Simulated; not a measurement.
# CdSe2, r2SCAN: a self-consistent calculation at fixed positions

Program: an electronic-structure code (development build), plane waves with its own PAW datasets. The cell is a crystal's, with a point defect. It was generated, and needn't be a real material.

## Input

Lengths are in Å, energies in eV and positions fractional. Keys for the starting density, mixing and convergence are left out.

```yaml
crystal:
  lattice:
    - [2.178274, 3.916357, 0.102541]
    - [-2.168981, 3.910991, 0.003526]
    - [0.161456, 0.099855, 7.123328]
  atoms:
    - { symbol: Cd, position: [0.389458, 0.319148, 0.975984] }
    - { symbol: Se, position: [0.338028, 0.362049, 0.390452] }
    - { symbol: Se, position: [0.676915, 0.648039, 0.881936] }
kpoints:
  mp_grid: { grid: [5, 5, 3], shift: [0.5, 0.0, 0.0] }
magnetization:
  spin_polarized: false
scf:
  occupations: { method: fermi_dirac }
  lower_state_search: "off"
hamiltonian:
  pseudopotentials: { kind: paw }
  xc: r2scan
basis:
  ecutwfc: 500
```

## Result

- Free energy: -19223.0664 eV per cell, -6407.6888 eV per atom (its zero depends on the PAW datasets)
- Energy extrapolated to zero smearing: -19222.9649 eV per cell
- Valence electrons: 52
- k-points at the start of the run: 38
- Spin: not polarised

Electrons near each atom are the smooth valence density's integral over a sphere (radii in Å: Cd 1.40, Se 1.40). The spheres may overlap, only waves up to 11 Å⁻¹ are summed, and the values aren't ionic charges.

| Atom | Electrons |
|---|---|
| Cd 1 | 18.66 |
| Se 2 | 14.52 |
| Se 3 | 14.96 |

Long-wave Fourier components of the smooth valence density, as its integral over the cell times exp(-iG·r), in electrons:

| h k l | d, Å | Re | Im |
|---|---|---|---|
| 0 0 1 | 7.116 | 17.6 | 3.36 |
| 1 1 0 | 3.913 | -13.5 | 15.6 |
| 1 0 0 | 3.800 | -23.7 | -9.12 |
| 0 1 0 | 3.796 | -21.8 | -13.3 |
| 0 0 2 | 3.558 | 17.5 | 28.0 |
| 1 1 1 | 3.469 | 7.21 | -4.31 |
| 1 0 1 | 3.429 | -22.2 | 4.94 |
| 1 1 -1 | 3.389 | -16.8 | -0.55 |
| 0 1 -1 | 3.386 | 4.57 | 1.63 |
| 0 1 1 | 3.313 | -15.2 | -0.08 |
| 1 0 -1 | 3.281 | 1.80 | 7.35 |
| 1 1 2 | 2.669 | -7.93 | 3.95 |
| 1 0 2 | 2.669 | -8.78 | -20.7 |
| 0 1 -2 | 2.631 | -9.40 | 2.34 |

This state isn't known to be the ground state.
